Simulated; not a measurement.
# Hf2Si2Se2, a composed functional: a self-consistent calculation at fixed positions

Program: an electronic-structure code (development build), plane waves with its own PAW datasets. The cell is strained, with displaced atoms. It was generated, and needn't be a real material.

## Input

Lengths are in Å, energies in eV and positions fractional. Keys for the starting density, mixing and convergence are left out.

```yaml
crystal:
  lattice:
    - [3.7284, -0.061818, 0.008513]
    - [-0.061818, 3.72637, 0.030078]
    - [0.019512, 0.068938, 8.125777]
  atoms:
    - { symbol: Hf, position: [0.028976, 0.521218, 0.260064] }
    - { symbol: Hf, position: [0.50112, 0.962081, 0.754149] }
    - { symbol: Si, position: [0.009003, 0.983641, 0.002923] }
    - { symbol: Si, position: [0.455606, 0.510507, 0.012104] }
    - { symbol: Se, position: [0.053934, 0.477176, 0.615325] }
    - { symbol: Se, position: [0.498572, 0.984538, 0.401441] }
kpoints:
  mp_grid: { grid: [5, 5, 3], shift: [0.5, 0.5, 0.5] }
magnetization:
  spin_polarized: false
scf:
  occupations: { method: fermi_dirac }
  lower_state_search: "off"
hamiltonian:
  pseudopotentials: { kind: paw }
  xc: { exchange: { b88: 0.33, rpbe: 0.67 }, correlation: lda }
basis:
  ecutwfc: 420
```

## Result

- Free energy: -43990.5096 eV per cell, -7331.7516 eV per atom (its zero depends on the PAW datasets)
- Energy extrapolated to zero smearing: -43990.4817 eV per cell
- Valence electrons: 92
- k-points at the start of the run: 38
- Spin: not polarised

Electrons near each atom are the smooth valence density's integral over a sphere (radii in Å: Hf 1.40, Si 1.40, Se 1.40). The spheres may overlap, only waves up to 11 Å⁻¹ are summed, and the values aren't ionic charges.

| Atom | Electrons |
|---|---|
| Hf 1 | 23.97 |
| Hf 2 | 23.97 |
| Si 3 | 3.60 |
| Si 4 | 3.62 |
| Se 5 | 15.23 |
| Se 6 | 15.23 |

Long-wave Fourier components of the smooth valence density, as its integral over the cell times exp(-iG·r), in electrons:

| h k l | d, Å | Re | Im |
|---|---|---|---|
| 0 0 1 | 8.125 | -17.6 | 0.96 |
| 0 0 2 | 4.062 | -30.9 | 2.65 |
| 1 0 0 | 3.727 | -0.96 | -8.29 |
| 0 1 0 | 3.724 | -0.32 | 7.04 |
| 0 1 1 | 3.407 | 0.70 | 22.9 |
| 1 0 1 | 3.394 | -1.33 | -20.1 |
| 1 0 -1 | 3.381 | 0.69 | 25.5 |
| 0 1 -1 | 3.365 | 0.96 | -21.6 |
| 0 1 2 | 2.768 | -0.56 | 13.2 |
| 1 0 2 | 2.753 | -4.82 | -16.2 |
| 1 0 -2 | 2.739 | 1.27 | 20.3 |
| 0 1 -2 | 2.723 | 5.20 | -24.4 |
| 0 0 3 | 2.708 | 11.8 | -1.82 |
| 1 -1 0 | 2.679 | -49.1 | 10.4 |

This state isn't known to be the ground state.
